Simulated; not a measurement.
# TbCr3B2, r2SCAN +U with spin-orbit coupling: a self-consistent calculation at fixed positions

Program: an electronic-structure code (development build), plane waves with its own PAW datasets. The cell is a known structure type with other elements put in, at an estimated volume. It was generated, and needn't be a real material.

## Input

Lengths are in Å, energies in eV and positions fractional. Keys for the starting density, mixing and convergence are left out.

```yaml
crystal:
  lattice:
    - [5.46523, 0.0, 0.0]
    - [-2.732615, 4.733028, 0.0]
    - [0.0, 0.0, 2.993693]
  atoms:
    - { symbol: Tb, position: [0.0, 0.0, 0.0], spin: 6, spin_axis: [0.0, 0.0, 1.0] }
    - { symbol: Cr, position: [0.5, 0.0, 0.5], spin: 3, spin_axis: [0.0, 0.0, 1.0] }
    - { symbol: Cr, position: [0.5, 0.5, 0.5], spin: 3, spin_axis: [0.0, 0.0, 1.0] }
    - { symbol: Cr, position: [0.0, 0.5, 0.5], spin: 3, spin_axis: [0.0, 0.0, 1.0] }
    - { symbol: B, position: [0.3333, 0.6667, 0.0] }
    - { symbol: B, position: [0.6666, 0.3333, 0.0] }
kpoints:
  mp_grid: { grid: [4, 4, 6], shift: [0.0, 0.0, 0.5] }
magnetization:
  noncollinear: true
  spin_orbit: true
scf:
  occupations: { method: fermi_dirac }
hamiltonian:
  pseudopotentials: { kind: paw_fr }
  xc: r2scan
  hubbard:
    projectors: all-electron-ortho-atomic
    sites:
      - { species: Cr, l: d, u: 4.5, j: 0.66 }
      - { species: Tb, l: f, u: 8.23, j: 0.89 }
basis:
  ecutwfc: 500
```

## Result

- Free energy: -20388.0218 eV per cell, -3398.0036 eV per atom (its zero depends on the PAW datasets)
- Energy extrapolated to zero smearing: -20387.9906 eV per cell
- Valence electrons: 67
- k-points at the start of the run: 30
- Spin: spinor wavefunctions
- Total spin moment of the cell: about (0.0, 0.0, -2.9) μB

Electrons near each atom are the smooth valence density's integral over a sphere (radii in Å: Tb 1.40, Cr 1.40, B 1.15). The spheres may overlap, only waves up to 11 Å⁻¹ are summed, and the values aren't ionic charges. The spin moments are the program's own, under a smooth weight round each atom that overlaps its neighbours', so an atom can show some of a neighbour's spin and they needn't add up to the total.

| Atom | Electrons | Spin moment (x, y, z), μB |
|---|---|---|
| Tb 1 | 16.90 | 0.00, 0.00, 5.95 |
| Cr 2 | 13.74 | 0.00, 0.00, -2.97 |
| Cr 3 | 13.74 | 0.00, 0.00, -2.97 |
| Cr 4 | 13.74 | 0.00, 0.00, -2.97 |
| B 5 | 3.06 | 0.00, 0.00, 0.07 |
| B 6 | 3.06 | 0.00, 0.00, 0.07 |

Eigenvalues of the Hubbard occupation matrices (spin and orbital together):

- Tb 1 4f: 0.00 0.00 0.00 0.00 0.00 0.01 1.00 1.00 1.00 1.00 1.00 1.00 1.00 1.00
- Cr 2 3d: 0.07 0.08 0.08 0.12 0.31 0.70 0.83 0.84 0.93 0.96
- Cr 3 3d: 0.07 0.08 0.08 0.12 0.31 0.70 0.83 0.84 0.93 0.96
- Cr 4 3d: 0.07 0.08 0.08 0.12 0.31 0.70 0.83 0.84 0.93 0.96

Long-wave Fourier components of the smooth valence density, as its integral over the cell times exp(-iG·r), in electrons:

| h k l | d, Å | Re | Im |
|---|---|---|---|
| 1 0 0 | 4.733 | 1.02 | 0.00 |
| 1 -1 0 | 4.733 | 1.02 | 0.00 |
| 0 1 0 | 4.733 | 1.01 | 0.00 |
| 0 0 1 | 2.994 | -13.8 | 0.00 |
| 2 -1 0 | 2.733 | 4.33 | 0.00 |
| 1 1 0 | 2.733 | 4.33 | 0.00 |
| 1 -2 0 | 2.733 | 4.33 | 0.00 |
| 1 0 1 | 2.530 | 17.1 | 0.00 |
| 1 0 -1 | 2.530 | 17.1 | 0.00 |
| 1 -1 1 | 2.530 | 17.1 | 0.00 |
| 1 -1 -1 | 2.530 | 17.1 | 0.00 |
| 0 1 1 | 2.530 | 17.1 | 0.00 |
| 0 1 -1 | 2.530 | 17.1 | 0.00 |
| 2 0 0 | 2.366 | 31.8 | 0.00 |

This state isn't known to be the ground state. An open f shell has many self-consistent states, and a run often ends in a higher one.
